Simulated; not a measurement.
# Pb3Ce, a composed functional: a self-consistent calculation at fixed positions

Program: an electronic-structure code (development build), plane waves with its own PAW datasets. The cell is a known structure type with other elements put in, then strained and with its atoms displaced. It was generated, and needn't be a real material.

## Input

Lengths are in Å, energies in eV and positions fractional. Keys for the starting density, mixing and convergence are left out.

```yaml
crystal:
  lattice:
    - [5.074478, 0.012333, 0.001653]
    - [0.012333, 5.096944, -0.029837]
    - [0.001653, -0.029837, 5.062596]
  atoms:
    - { symbol: Pb, position: [0.997459, 0.48863, 0.484584] }
    - { symbol: Pb, position: [0.506004, 0.996447, 0.505503] }
    - { symbol: Pb, position: [0.48859, 0.486726, 0.998232] }
    - { symbol: Ce, position: [0.988897, 0.998645, 0.992516] }
kpoints:
  mp_grid: { grid: [4, 4, 4], shift: [0.5, 0.0, 0.0] }
magnetization:
  spin_polarized: false
scf:
  occupations: { method: gaussian, width: 0.0481 }
  lower_state_search: standard
hamiltonian:
  pseudopotentials: { kind: paw }
  xc: { exchange: r2scan, correlation: pbe }
basis:
  ecutwfc: 500
```

## Result

- Free energy: -42347.2859 eV per cell, -10586.8215 eV per atom (its zero depends on the PAW datasets)
- Energy extrapolated to zero smearing: -42347.2837 eV per cell
- Valence electrons: 54
- k-points at the start of the run: 32
- Spin: not polarised

Electrons near each atom are the smooth valence density's integral over a sphere (radii in Å: Pb 1.40, Ce 1.40). The spheres may overlap, only waves up to 11 Å⁻¹ are summed, and the values aren't ionic charges.

| Atom | Electrons |
|---|---|
| Pb 1 | 11.98 |
| Pb 2 | 11.98 |
| Pb 3 | 11.98 |
| Ce 4 | 9.21 |

Long-wave Fourier components of the smooth valence density, as its integral over the cell times exp(-iG·r), in electrons:

| h k l | d, Å | Re | Im |
|---|---|---|---|
| 0 1 0 | 5.097 | -2.70 | -1.39 |
| 1 0 0 | 5.074 | -2.76 | 0.38 |
| 0 0 1 | 5.062 | -2.72 | -0.17 |
| 0 1 -1 | 3.613 | -3.02 | -1.61 |
| 1 1 0 | 3.605 | -3.17 | 1.18 |
| 1 -1 0 | 3.587 | -3.07 | 1.29 |
| 1 0 1 | 3.585 | -3.06 | -1.68 |
| 1 0 -1 | 3.583 | -3.04 | 0.29 |
| 0 1 1 | 3.571 | -3.18 | 1.05 |
| 1 1 -1 | 2.947 | 26.3 | 1.26 |
| 1 -1 1 | 2.939 | 26.2 | 0.09 |
| 1 1 1 | 2.926 | 25.8 | 2.71 |
| 1 -1 -1 | 2.915 | 25.9 | -1.38 |
| 0 2 0 | 2.548 | 21.6 | 2.21 |

This state isn't known to be the ground state.
